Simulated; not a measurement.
# PbBH4, r2SCAN: a self-consistent calculation at fixed positions

Program: an electronic-structure code (development build), plane waves with its own PAW datasets. The cell is a known structure type with other elements put in, at an estimated volume. It was generated, and needn't be a real material.

## Input

Lengths are in Å, energies in eV and positions fractional. Keys for the starting density, mixing and convergence are left out.

```yaml
crystal:
  lattice:
    - [2.56423, 2.45264, 0.0]
    - [2.56423, -2.45264, 0.0]
    - [0.0, 0.0, -3.735399]
  atoms:
    - { symbol: Pb, position: [0.0, 0.0, 0.0] }
    - { symbol: B, position: [0.5, 0.5, 0.5] }
    - { symbol: H, position: [0.501, 0.259, 0.673] }
    - { symbol: H, position: [0.499, 0.741, 0.673] }
    - { symbol: H, position: [0.259, 0.501, 0.327] }
    - { symbol: H, position: [0.741, 0.499, 0.327] }
kpoints:
  mp_grid: { grid: [5, 5, 5], shift: [0.0, 0.0, 0.0] }
magnetization:
  spin_polarized: false
scf:
  occupations: { method: gaussian, width: 0.2576 }
  lower_state_search: "off"
hamiltonian:
  pseudopotentials: { kind: paw }
  xc: r2scan
basis:
  ecutwfc: 500
```

## Result

- Free energy: -12138.2423 eV per cell, -2023.0404 eV per atom (its zero depends on the PAW datasets)
- Energy extrapolated to zero smearing: -12138.2255 eV per cell
- Valence electrons: 21
- k-points at the start of the run: 27
- Spin: not polarised

Electrons near each atom are the smooth valence density's integral over a sphere (radii in Å: Pb 1.40, B 1.15, H 0.66). The spheres may overlap, only waves up to 11 Å⁻¹ are summed, and the values aren't ionic charges.

| Atom | Electrons |
|---|---|
| Pb 1 | 11.97 |
| B 2 | 4.31 |
| H 3 | 0.92 |
| H 4 | 0.92 |
| H 5 | 0.92 |
| H 6 | 0.92 |

Long-wave Fourier components of the smooth valence density, as its integral over the cell times exp(-iG·r), in electrons:

| h k l | d, Å | Re | Im |
|---|---|---|---|
| 0 0 1 | 3.735 | 5.59 | 0.00 |
| 0 1 0 | 3.545 | 5.17 | 0.00 |
| 1 0 0 | 3.545 | 5.17 | 0.00 |
| 0 1 1 | 2.571 | 8.08 | 1.04 |
| 0 1 -1 | 2.571 | 8.08 | -1.04 |
| 1 0 1 | 2.571 | 8.08 | -1.04 |
| 1 0 -1 | 2.571 | 8.08 | 1.04 |
| 1 1 0 | 2.564 | 7.61 | 0.00 |
| 1 -1 0 | 2.453 | 7.13 | 0.00 |
| 1 1 1 | 2.114 | 3.95 | 0.00 |
| 1 1 -1 | 2.114 | 3.95 | 0.00 |
| 1 -1 1 | 2.050 | 3.80 | 0.00 |
| 1 -1 -1 | 2.050 | 3.80 | 0.00 |
| 0 0 2 | 1.868 | 3.27 | 0.00 |

This state isn't known to be the ground state.
